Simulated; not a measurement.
# Na2I2, Hartree-Fock: a self-consistent calculation at fixed positions

Program: an electronic-structure code (development build), plane waves with its own PAW datasets. The cell is strained, with displaced atoms. It was generated, and needn't be a real material.

## Input

Lengths are in Å, energies in eV and positions fractional. Keys for the starting density, mixing and convergence are left out.

```yaml
crystal:
  lattice:
    - [-6.475161, 3.300036, 3.196605]
    - [3.202272, 0.102288, 3.023699]
    - [3.318544, 3.475946, -0.013984]
  atoms:
    - { symbol: Na, position: [0.991856, 0.0282, 0.953671] }
    - { symbol: Na, position: [0.493769, 0.494512, 0.483536] }
    - { symbol: I, position: [0.246193, 0.747886, 0.765355] }
    - { symbol: I, position: [0.734392, 0.256399, 0.233627] }
kpoints:
  mp_grid: { grid: [1, 3, 3], shift: [0, 0, 0] }
magnetization:
  spin_polarized: false
scf:
  occupations: { method: fermi_dirac, width: 0.1036 }
hamiltonian:
  pseudopotentials: { kind: paw }
  xc: hf
basis:
  ecutwfc: 420
```

## Result

The hybrid ran on the mesh above. Its free energy and density were then corrected to a 3×5×5 mesh, by adding the change that a PBE run showed between the two meshes.

- Free energy: -17861.3595 eV per cell, -4465.3399 eV per atom (its zero depends on the PAW datasets)
- Valence electrons: 52
- k-points at the start of the run: 5
- Spin: not polarised

Electrons near each atom are the smooth valence density's integral over a sphere (radii in Å: Na 1.40, I 1.40). The spheres may overlap, only waves up to 11 Å⁻¹ are summed, and the values aren't ionic charges.

| Atom | Electrons |
|---|---|
| Na 1 | 8.17 |
| Na 2 | 8.18 |
| I 3 | 15.17 |
| I 4 | 15.16 |

Long-wave Fourier components of the smooth valence density, as its integral over the cell times exp(-iG·r), in electrons:

| h k l | d, Å | Re | Im |
|---|---|---|---|
| 1 0 0 | 7.493 | -1.16 | 0.02 |
| 0 0 1 | 4.080 | 2.25 | 1.36 |
| 1 -1 -1 | 3.926 | -0.87 | 0.20 |
| 1 0 -1 | 3.795 | -9.97 | -3.59 |
| 0 1 1 | 3.768 | -9.80 | 2.07 |
| 2 0 0 | 3.747 | -9.50 | -1.63 |
| 0 1 0 | 3.690 | -0.75 | -1.50 |
| 1 -1 0 | 3.620 | -9.33 | -0.10 |
| 1 0 1 | 3.404 | 35.6 | 4.76 |
| 2 -1 -1 | 3.246 | 35.1 | 2.36 |
| 1 1 0 | 3.069 | 33.9 | 0.63 |
| 1 1 1 | 2.993 | 2.22 | 0.03 |
| 2 0 -1 | 2.956 | -0.63 | -1.14 |
| 2 -1 0 | 2.951 | 1.73 | 1.82 |

This state isn't known to be the ground state.
